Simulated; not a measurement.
# Mo2Zn2O8, r2SCAN: a self-consistent calculation at fixed positions

Program: an electronic-structure code (development build), plane waves with its own PAW datasets. The cell is strained, with displaced atoms. It was generated, and needn't be a real material.

## Input

Lengths are in Å, energies in eV and positions fractional. Keys for the starting density, mixing and convergence are left out.

```yaml
crystal:
  lattice:
    - [4.678242, 0.016941, 0.030807]
    - [0.020691, 5.715, -0.003604]
    - [0.005637, -0.003171, 4.965814]
  atoms:
    - { symbol: Mo, position: [0.007134, 0.811866, 0.252702] }
    - { symbol: Mo, position: [0.001428, 0.189189, 0.752641] }
    - { symbol: Zn, position: [0.507497, 0.686547, 0.757416] }
    - { symbol: Zn, position: [0.49201, 0.307484, 0.250116] }
    - { symbol: O, position: [0.264385, 0.625503, 0.405277] }
    - { symbol: O, position: [0.743945, 0.621653, 0.098083] }
    - { symbol: O, position: [0.754039, 0.376141, 0.598447] }
    - { symbol: O, position: [0.248187, 0.374976, 0.89977] }
    - { symbol: O, position: [0.792565, 0.898115, 0.56538] }
    - { symbol: O, position: [0.223463, 0.896559, 0.934407] }
    - { symbol: O, position: [0.221623, 0.109706, 0.444633] }
    - { symbol: O, position: [0.783188, 0.101044, 0.062409] }
kpoints:
  mp_grid: { grid: [4, 3, 4], shift: [0.5, 0.5, 0.5] }
magnetization:
  spin_polarized: false
scf:
  occupations: { method: fermi_dirac }
  lower_state_search: "off"
hamiltonian:
  pseudopotentials: { kind: paw }
  xc: r2scan
basis:
  ecutwfc: 500
```

## Result

- Free energy: -21138.0161 eV per cell, -1761.5013 eV per atom (its zero depends on the PAW datasets)
- Energy extrapolated to zero smearing: -21138.0161 eV per cell
- Valence electrons: 100
- k-points at the start of the run: 24
- Spin: not polarised

Electrons near each atom are the smooth valence density's integral over a sphere (radii in Å: Mo 1.40, Zn 1.40, O 0.95). The spheres may overlap, only waves up to 11 Å⁻¹ are summed, and the values aren't ionic charges.

| Atom | Electrons |
|---|---|
| Mo 1 | 13.65 |
| Mo 2 | 14.07 |
| Zn 3 | 11.43 |
| Zn 4 | 11.42 |
| O 5 | 5.77 |
| O 6 | 5.74 |
| O 7 | 5.79 |
| O 8 | 5.81 |
| O 9 | 5.78 |
| O 10 | 5.77 |
| O 11 | 5.80 |
| O 12 | 5.78 |

Long-wave Fourier components of the smooth valence density, as the integral over the cell of the density times exp(-iG·r), in electrons:

| h k l | d, Å | Re | Im |
|---|---|---|---|
| 0 1 0 | 5.715 | 2.61 | -0.37 |
| 0 0 1 | 4.966 | 0.28 | 0.58 |
| 1 0 0 | 4.678 | 4.56 | -0.70 |
| 0 1 -1 | 3.751 | -3.04 | 0.43 |
| 0 1 1 | 3.746 | 2.86 | 0.20 |
| 1 1 0 | 3.633 | 16.2 | -0.61 |
| 1 -1 0 | 3.607 | 17.3 | 0.15 |
| 1 0 1 | 3.418 | -1.36 | 0.96 |
| 1 0 -1 | 3.392 | 0.20 | -0.32 |
| 1 1 1 | 2.939 | 27.5 | -1.00 |
| 1 -1 1 | 2.928 | -27.2 | 1.08 |
| 1 1 -1 | 2.925 | -28.6 | -0.42 |
| 1 -1 -1 | 2.909 | 27.5 | 0.24 |
| 0 2 0 | 2.857 | -17.4 | -0.44 |

This state isn't known to be the ground state.
